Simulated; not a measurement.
# K4Cl3, PBE: a self-consistent calculation at fixed positions

Program: an electronic-structure code (development build), plane waves with its own PAW datasets. The cell is a crystal's, with a point defect. It was generated, and needn't be a real material.

## Input

Lengths are in Å, energies in eV and positions fractional. Keys for the starting density, mixing and convergence are left out.

```yaml
crystal:
  lattice:
    - [-3.121614, 6.320185, 3.381462]
    - [3.15458, -2.943278, 6.362259]
    - [3.252319, 3.18856, 0.073771]
  atoms:
    - { symbol: K, position: [0.995438, 0.988871, 0.017663] }
    - { symbol: K, position: [0.982422, 0.488821, 0.509609] }
    - { symbol: K, position: [0.503306, 0.743408, 0.732145] }
    - { symbol: K, position: [0.48531, 0.240019, 0.265773] }
    - { symbol: Cl, position: [0.229248, 0.387847, 0.878468] }
    - { symbol: Cl, position: [0.24632, 0.863901, 0.362769] }
    - { symbol: Cl, position: [0.725925, 0.614412, 0.157493] }
kpoints:
  mp_grid: { grid: [3, 3, 4], shift: [0.0, 0.0, 0.5] }
magnetization:
  spin_polarized: false
scf:
  occupations: { method: fermi_dirac }
  lower_state_search: "off"
hamiltonian:
  pseudopotentials: { kind: paw }
  xc: pbe
basis:
  ecutwfc: 420
```

## Result

- Free energy: -9400.9959 eV per cell, -1342.9994 eV per atom (its zero depends on the PAW datasets)
- Energy extrapolated to zero smearing: -9400.9816 eV per cell
- Valence electrons: 57
- k-points at the start of the run: 18
- Spin: not polarised

Electrons near each atom are the smooth valence density's integral over a sphere (radii in Å: K 1.40, Cl 1.28). The spheres may overlap, only waves up to 11 Å⁻¹ are summed, and the values aren't ionic charges.

| Atom | Electrons |
|---|---|
| K 1 | 7.82 |
| K 2 | 7.83 |
| K 3 | 7.83 |
| K 4 | 7.81 |
| Cl 5 | 6.22 |
| Cl 6 | 6.22 |
| Cl 7 | 6.22 |

Long-wave Fourier components of the smooth valence density, as its integral over the cell times exp(-iG·r), in electrons:

| h k l | d, Å | Re | Im |
|---|---|---|---|
| 0 1 0 | 7.614 | -5.32 | 4.90 |
| 1 0 0 | 7.422 | -0.01 | -5.83 |
| 1 -1 0 | 5.705 | 3.96 | -3.35 |
| 1 1 0 | 4.995 | -3.67 | -5.17 |
| 1 0 1 | 4.354 | 4.52 | 2.67 |
| 0 0 1 | 4.350 | 1.82 | -5.03 |
| 0 1 1 | 3.906 | 0.95 | -5.67 |
| 0 2 0 | 3.807 | 0.69 | 5.00 |
| 1 -1 1 | 3.783 | -1.65 | 3.69 |
| 1 1 1 | 3.776 | 9.92 | 0.80 |
| 2 0 0 | 3.711 | 10.0 | -0.29 |
| 0 1 -1 | 3.660 | 9.87 | 1.44 |
| 1 -2 0 | 3.585 | 10.0 | -2.46 |
| 2 -1 0 | 3.524 | 2.00 | 3.94 |

This state isn't known to be the ground state.
